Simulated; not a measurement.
# AuN6MgSr2, BLYP: a self-consistent calculation at fixed positions

Program: an electronic-structure code (development build), plane waves with its own PAW datasets. The cell is a known structure type with other elements put in, at an estimated volume. It was generated, and needn't be a real material.

## Input

Lengths are in Å, energies in eV and positions fractional. Keys for the starting density, mixing and convergence are left out.

```yaml
crystal:
  lattice:
    - [0.0, 5.653044, 0.0]
    - [5.653044, 0.0, 0.0]
    - [2.826522, 2.826522, -4.020085]
  atoms:
    - { symbol: Au, position: [0.0, 0.0, 0.0] }
    - { symbol: "N", position: [0.2466, 0.2466, 0.0] }
    - { symbol: "N", position: [0.2466, 0.7534, 0.0] }
    - { symbol: "N", position: [0.7534, 0.7534, 0.0] }
    - { symbol: "N", position: [0.7534, 0.2466, 0.0] }
    - { symbol: Mg, position: [0.5, 0.5, 0.0] }
    - { symbol: "N", position: [0.2471, 0.2471, 0.5058] }
    - { symbol: "N", position: [0.7529, 0.7529, 0.4942] }
    - { symbol: Sr, position: [0.75, 0.25, 0.5] }
    - { symbol: Sr, position: [0.25, 0.75, 0.5] }
kpoints:
  mp_grid: { grid: [4, 4, 5], shift: [0.0, 0.0, 0.5] }
magnetization:
  spin_polarized: false
scf:
  occupations: { method: fermi_dirac }
  lower_state_search: "off"
hamiltonian:
  pseudopotentials: { kind: paw }
  xc: blyp
basis:
  ecutwfc: 420
```

## Result

- Free energy: -24519.6660 eV per cell, -2451.9666 eV per atom (its zero depends on the PAW datasets)
- Energy extrapolated to zero smearing: -24519.4973 eV per cell
- Valence electrons: 79
- k-points at the start of the run: 27
- Spin: not polarised

Electrons near each atom are the smooth valence density's integral over a sphere (radii in Å: Au 1.40, N 1.02, Mg 1.40, Sr 1.40). The spheres may overlap, only waves up to 11 Å⁻¹ are summed, and the values aren't ionic charges.

| Atom | Electrons |
|---|---|
| Au 1 | 18.89 |
| N 2 | 4.71 |
| N 3 | 4.71 |
| N 4 | 4.71 |
| N 5 | 4.71 |
| Mg 6 | 10.15 |
| N 7 | 4.70 |
| N 8 | 4.70 |
| Sr 9 | 8.08 |
| Sr 10 | 8.08 |

Long-wave Fourier components of the smooth valence density, as its integral over the cell times exp(-iG·r), in electrons:

| h k l | d, Å | Re | Im |
|---|---|---|---|
| 0 1 0 | 4.624 | 7.05 | 0.00 |
| 0 1 1 | 4.624 | 7.05 | 0.00 |
| 1 0 0 | 4.624 | 7.05 | 0.00 |
| 1 0 1 | 4.624 | 7.05 | 0.00 |
| 0 0 1 | 4.020 | 17.7 | 0.00 |
| 1 1 1 | 3.997 | 17.7 | 0.00 |
| 1 -1 0 | 3.997 | 17.7 | 0.00 |
| 1 1 0 | 2.834 | 20.0 | 0.00 |
| 1 1 2 | 2.834 | 20.0 | 0.00 |
| 1 -1 1 | 2.834 | 20.0 | 0.00 |
| 1 -1 -1 | 2.834 | 20.0 | 0.00 |
| 0 2 1 | 2.826 | 19.9 | 0.00 |
| 2 0 1 | 2.826 | 19.9 | 0.00 |
| 0 1 2 | 2.422 | 2.77 | 0.00 |

This state isn't known to be the ground state.
